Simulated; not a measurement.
# LaO6Ba2Ru, a composed functional: a self-consistent calculation at fixed positions

Program: an electronic-structure code (development build), plane waves with its own PAW datasets. The cell is strained, with displaced atoms. It was generated, and needn't be a real material.

## Input

Lengths are in Å, energies in eV and positions fractional. Keys for the starting density, mixing and convergence are left out.

```yaml
crystal:
  lattice:
    - [3.004005, 3.086836, 4.400071]
    - [3.003852, -2.876338, 4.267576]
    - [6.004103, 0.003294, 0.037225]
  atoms:
    - { symbol: La, position: [0.454885, 0.500737, 0.003893] }
    - { symbol: O, position: [0.224642, 0.753057, 0.262982] }
    - { symbol: O, position: [0.768051, 0.190552, 0.751595] }
    - { symbol: O, position: [0.794263, 0.27459, 0.229362] }
    - { symbol: O, position: [0.182734, 0.74324, 0.748606] }
    - { symbol: Ba, position: [0.780888, 0.782198, 0.222116] }
    - { symbol: Ba, position: [0.240652, 0.261508, 0.745051] }
    - { symbol: Ru, position: [0.990005, 0.04412, 0.498255] }
    - { symbol: O, position: [0.280337, 0.195771, 0.239948] }
    - { symbol: O, position: [0.722674, 0.86188, 0.654477] }
kpoints:
  mp_grid: { grid: [4, 4, 4], shift: [0.0, 0.0, 0.0] }
magnetization:
  spin_polarized: false
scf:
  occupations: { method: fermi_dirac }
  lower_state_search: "off"
hamiltonian:
  pseudopotentials: { kind: paw }
  xc: { exchange: r2scan, correlation: pbe }
basis:
  ecutwfc: 500
```

## Result

- Free energy: -27501.3386 eV per cell, -2750.1339 eV per atom (its zero depends on the PAW datasets)
- Energy extrapolated to zero smearing: -27501.2077 eV per cell
- Valence electrons: 83
- k-points at the start of the run: 36
- Spin: not polarised

Electrons near each atom are the smooth valence density's integral over a sphere (radii in Å: La 1.40, O 0.95, Ba 1.40, Ru 1.40). The spheres may overlap, only waves up to 11 Å⁻¹ are summed, and the values aren't ionic charges.

| Atom | Electrons |
|---|---|
| La 1 | 8.61 |
| O 2 | 5.70 |
| O 3 | 5.85 |
| O 4 | 5.68 |
| O 5 | 5.78 |
| Ba 6 | 7.39 |
| Ba 7 | 7.36 |
| Ru 8 | 16.04 |
| O 9 | 5.79 |
| O 10 | 5.66 |

Long-wave Fourier components of the smooth valence density, as the integral over the cell of the density times exp(-iG·r), in electrons:

| h k l | d, Å | Re | Im |
|---|---|---|---|
| 1 0 0 | 5.011 | 10.7 | -1.04 |
| 1 1 1 | 4.943 | -9.98 | 3.39 |
| 0 0 1 | 4.912 | -7.09 | -1.23 |
| 0 1 0 | 4.799 | 12.2 | -3.88 |
| 1 1 0 | 4.312 | 17.2 | 5.72 |
| 1 0 1 | 4.230 | -16.5 | -3.49 |
| 0 1 1 | 4.228 | -17.4 | 2.60 |
| 2 1 1 | 3.078 | -13.1 | 1.00 |
| 1 0 -1 | 3.062 | -11.2 | -3.08 |
| 1 1 2 | 3.002 | 10.5 | 0.91 |
| 1 -1 0 | 2.979 | 8.93 | 6.11 |
| 1 2 1 | 2.977 | -10.8 | 7.20 |
| 0 1 -1 | 2.965 | -13.7 | -2.08 |
| 2 1 0 | 2.637 | 9.18 | -1.71 |

This state isn't known to be the ground state.
